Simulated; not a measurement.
# Nd2Ni10, PBE: a self-consistent calculation at fixed positions

Program: an electronic-structure code (development build), plane waves with its own PAW datasets. The cell matches entry 1537879 of the Crystallography Open Database, at 1.007 times its volume per atom.

## Input

Lengths are in Å, energies in eV and positions fractional. Keys for the starting density, mixing and convergence are left out.

```yaml
crystal:
  lattice:
    - [9.93633534, 0.0, 0.0]
    - [-2.48408384, 4.30255751, 0.0]
    - [0.0, 0.0, 3.98576163]
  atoms:
    - { symbol: Nd, position: [0.0, 0.0, 0.0] }
    - { symbol: Nd, position: [0.5, 0.0, 0.0] }
    - { symbol: Ni, position: [0.16665, 0.6667, 0.0] }
    - { symbol: Ni, position: [0.66665, 0.6667, 0.0] }
    - { symbol: Ni, position: [0.3333, 0.3333, 0.0] }
    - { symbol: Ni, position: [0.8333, 0.3333, 0.0] }
    - { symbol: Ni, position: [0.25, 0.0, 0.5] }
    - { symbol: Ni, position: [0.75, 0.0, 0.5] }
    - { symbol: Ni, position: [0.25, 0.5, 0.5] }
    - { symbol: Ni, position: [0.75, 0.5, 0.5] }
    - { symbol: Ni, position: [0.0, 0.5, 0.5] }
    - { symbol: Ni, position: [0.5, 0.5, 0.5] }
kpoints:
  mp_grid: { grid: [2, 4, 5], shift: [0.5, 0.0, 0.0] }
magnetization:
  spin_polarized: true
scf:
  occupations: { method: fermi_dirac }
hamiltonian:
  pseudopotentials: { kind: paw }
  xc: pbe
basis:
  ecutwfc: 420
```

## Result

- Free energy: -73062.5654 eV per cell, -6088.5471 eV per atom (its zero depends on the PAW datasets)
- Energy extrapolated to zero smearing: -73062.2793 eV per cell
- Valence electrons: 208
- k-points at the start of the run: 20 (the crystal's symmetry wasn't imposed)
- Spin: collinear

Electrons near each atom are the smooth valence density's integral over a sphere (radii in Å: Nd 1.40, Ni 1.38). The spheres may overlap, only waves up to 11 Å⁻¹ are summed, and the values aren't ionic charges. The spin moments are the program's own, from other spheres that don't overlap.

| Atom | Electrons | Spin moment, μB |
|---|---|---|
| Nd 1 | 11.64 | 3.09 |
| Nd 2 | 11.64 | 3.09 |
| Ni 3 | 17.83 | -0.36 |
| Ni 4 | 17.83 | -0.36 |
| Ni 5 | 17.83 | -0.36 |
| Ni 6 | 17.83 | -0.36 |
| Ni 7 | 17.84 | -0.40 |
| Ni 8 | 17.84 | -0.40 |
| Ni 9 | 17.84 | -0.40 |
| Ni 10 | 17.84 | -0.40 |
| Ni 11 | 17.84 | -0.41 |
| Ni 12 | 17.84 | -0.41 |

Long-wave Fourier components of the smooth valence density, as its integral over the cell times exp(-iG·r), in electrons:

| h k l | d, Å | Re | Im |
|---|---|---|---|
| 2 -1 0 | 4.303 | -43.6 | -0.01 |
| 2 0 0 | 4.303 | -43.6 | -0.01 |
| 0 1 0 | 4.303 | -43.6 | 0.00 |
| 0 0 1 | 3.986 | -12.7 | 0.00 |
| 2 -1 1 | 2.924 | 12.7 | -0.01 |
| 2 -1 -1 | 2.924 | 12.7 | -0.01 |
| 2 0 1 | 2.924 | 12.7 | -0.01 |
| 2 0 -1 | 2.924 | 12.7 | -0.01 |
| 0 1 1 | 2.924 | 12.7 | 0.00 |
| 0 1 -1 | 2.924 | 12.7 | 0.00 |
| 4 -1 0 | 2.484 | 34.2 | 0.03 |
| 2 -2 0 | 2.484 | 34.3 | 0.02 |
| 2 1 0 | 2.484 | 34.2 | 0.02 |
| 4 -2 0 | 2.151 | 51.7 | -0.01 |

This state isn't known to be the ground state. An open f shell has many self-consistent states, and a run often ends in a higher one.
